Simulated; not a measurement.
# Cr, PBE: a self-consistent calculation at fixed positions

Program: an electronic-structure code (development build), plane waves with its own PAW datasets. The system is an isolated atom, molecule or cluster in a periodic box.

## Input

Lengths are in Å, energies in eV and positions fractional. Keys for the starting density, mixing and convergence are left out.

```yaml
crystal:
  lattice:
    - [8.290378, 0.0, 0.0]
    - [0.0, 7.871108, 0.0]
    - [0.0, 0.0, 9.397607]
  atoms:
    - { symbol: Cr, position: [0.672979, 0.692483, 0.168156] }
kpoints:
  mp_grid: { grid: [1, 1, 1], shift: [0.0, 0.0, 0.0] }
magnetization:
  spin_polarized: false
scf:
  occupations: { method: fermi_dirac }
  lower_state_search: "off"
hamiltonian:
  pseudopotentials: { kind: paw }
  xc: pbe
basis:
  ecutwfc: 420
```

## Result

- Free energy: -3369.3684 eV per cell, -3369.3684 eV per atom (its zero depends on the PAW datasets)
- Energy extrapolated to zero smearing: -3368.9685 eV per cell
- Valence electrons: 14
- k-points at the start of the run: 1
- Spin: not polarised

Electrons near each atom are the smooth valence density's integral over a sphere (radii in Å: Cr 1.40). The spheres may overlap, only waves up to 11 Å⁻¹ are summed, and the values aren't ionic charges.

| Atom | Electrons |
|---|---|
| Cr 1 | 12.56 |

Long-wave Fourier components of the smooth valence density, as its integral over the cell times exp(-iG·r), in electrons:

| h k l | d, Å | Re | Im |
|---|---|---|---|
| 0 0 1 | 9.398 | 6.50 | -11.5 |
| 1 0 0 | 8.290 | -6.05 | 11.5 |
| 0 1 0 | 7.871 | -4.57 | 12.1 |
| 1 0 1 | 6.217 | 6.71 | 10.4 |
| 1 0 -1 | 6.217 | -12.4 | 0.38 |
| 0 1 1 | 6.034 | 7.88 | 9.44 |
| 0 1 -1 | 6.034 | -12.2 | 1.87 |
| 1 1 0 | 5.708 | -8.05 | -9.07 |
| 1 -1 0 | 5.708 | 12.0 | 1.48 |
| 1 1 1 | 4.879 | -11.4 | 2.43 |
| 1 1 -1 | 4.879 | 3.78 | -11.0 |
| 1 -1 1 | 4.879 | 6.90 | -9.34 |
| 1 -1 -1 | 4.879 | 4.43 | 10.7 |
| 0 0 2 | 4.699 | -5.93 | -9.84 |

This state isn't known to be the ground state.
